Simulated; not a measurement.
# Co2Al4O8, r2SCAN: a self-consistent calculation at fixed positions

Program: an electronic-structure code (development build), plane waves with its own PAW datasets. The cell is a known structure type with other elements put in, at an estimated volume, with no exact symmetry. It was generated, and needn't be a real material.

## Input

Lengths are in Å, energies in eV and positions fractional. Keys for the starting density, mixing and convergence are left out.

```yaml
crystal:
  lattice:
    - [2.58630098, 0.0, 4.06529143]
    - [0.0, 7.73769726, 0.0]
    - [-2.23306371, 0.0, 4.06529143]
  atoms:
    - { symbol: Co, position: [0.9401, 0.75, 0.0297] }
    - { symbol: Co, position: [0.0598, 0.25, 0.9698] }
    - { symbol: Al, position: [0.6547, 0.9454, 0.6402] }
    - { symbol: Al, position: [0.3417, 0.0537, 0.2965] }
    - { symbol: Al, position: [0.3425, 0.4456, 0.2966] }
    - { symbol: Al, position: [0.656, 0.5538, 0.6385] }
    - { symbol: O, position: [0.6183, 0.9432, 0.0032] }
    - { symbol: O, position: [0.6196, 0.5554, 0.0022] }
    - { symbol: O, position: [0.9988, 0.0001, 0.3593] }
    - { symbol: O, position: [0.9995, 0.4988, 0.3591] }
    - { symbol: O, position: [0.3812, 0.0561, 0.6219] }
    - { symbol: O, position: [0.3892, 0.4425, 0.6146] }
    - { symbol: O, position: [0.3705, 0.2505, 0.1625] }
    - { symbol: O, position: [0.631, 0.7502, 0.5313] }
kpoints:
  mp_grid: { grid: [4, 3, 5], shift: [0.0, 0.0, 0.0] }
magnetization:
  spin_polarized: false
scf:
  occupations: { method: fermi_dirac }
  lower_state_search: "off"
hamiltonian:
  pseudopotentials: { kind: paw }
  xc: r2scan
basis:
  ecutwfc: 500
```

## Result

- Free energy: -16976.3505 eV per cell, -1212.5965 eV per atom (its zero depends on the PAW datasets)
- Energy extrapolated to zero smearing: -16976.1358 eV per cell
- Valence electrons: 94
- k-points at the start of the run: 31
- Spin: not polarised

Electrons near each atom are the smooth valence density's integral over a sphere (radii in Å: Co 1.39, Al 1.40, O 0.95). The spheres may overlap, only waves up to 11 Å⁻¹ are summed, and the values aren't ionic charges.

| Atom | Electrons |
|---|---|
| Co 1 | 15.93 |
| Co 2 | 15.92 |
| Al 3 | 6.96 |
| Al 4 | 6.88 |
| Al 5 | 7.01 |
| Al 6 | 6.99 |
| O 7 | 6.00 |
| O 8 | 5.99 |
| O 9 | 6.00 |
| O 10 | 6.01 |
| O 11 | 6.00 |
| O 12 | 6.01 |
| O 13 | 6.00 |
| O 14 | 6.00 |

Long-wave Fourier components of the smooth valence density, as its integral over the cell times exp(-iG·r), in electrons:

| h k l | d, Å | Re | Im |
|---|---|---|---|
| 0 1 0 | 7.738 | -0.01 | -0.10 |
| 1 0 0 | 4.224 | 11.2 | 0.29 |
| 0 0 1 | 4.066 | 19.1 | -5.12 |
| 1 0 1 | 4.065 | 19.4 | -4.99 |
| 0 2 0 | 3.869 | -8.56 | 0.28 |
| 1 1 0 | 3.708 | -23.2 | -0.12 |
| 1 -1 0 | 3.708 | 23.5 | -0.28 |
| 0 1 1 | 3.599 | 1.34 | -1.47 |
| 0 1 -1 | 3.599 | -1.11 | -1.80 |
| 1 1 1 | 3.599 | -1.23 | 1.71 |
| 1 -1 1 | 3.599 | 1.32 | -1.74 |
| 1 2 0 | 2.853 | -18.3 | -0.01 |
| 1 -2 0 | 2.853 | -18.1 | 0.34 |
| 0 2 1 | 2.803 | -25.8 | 0.30 |

This state isn't known to be the ground state.
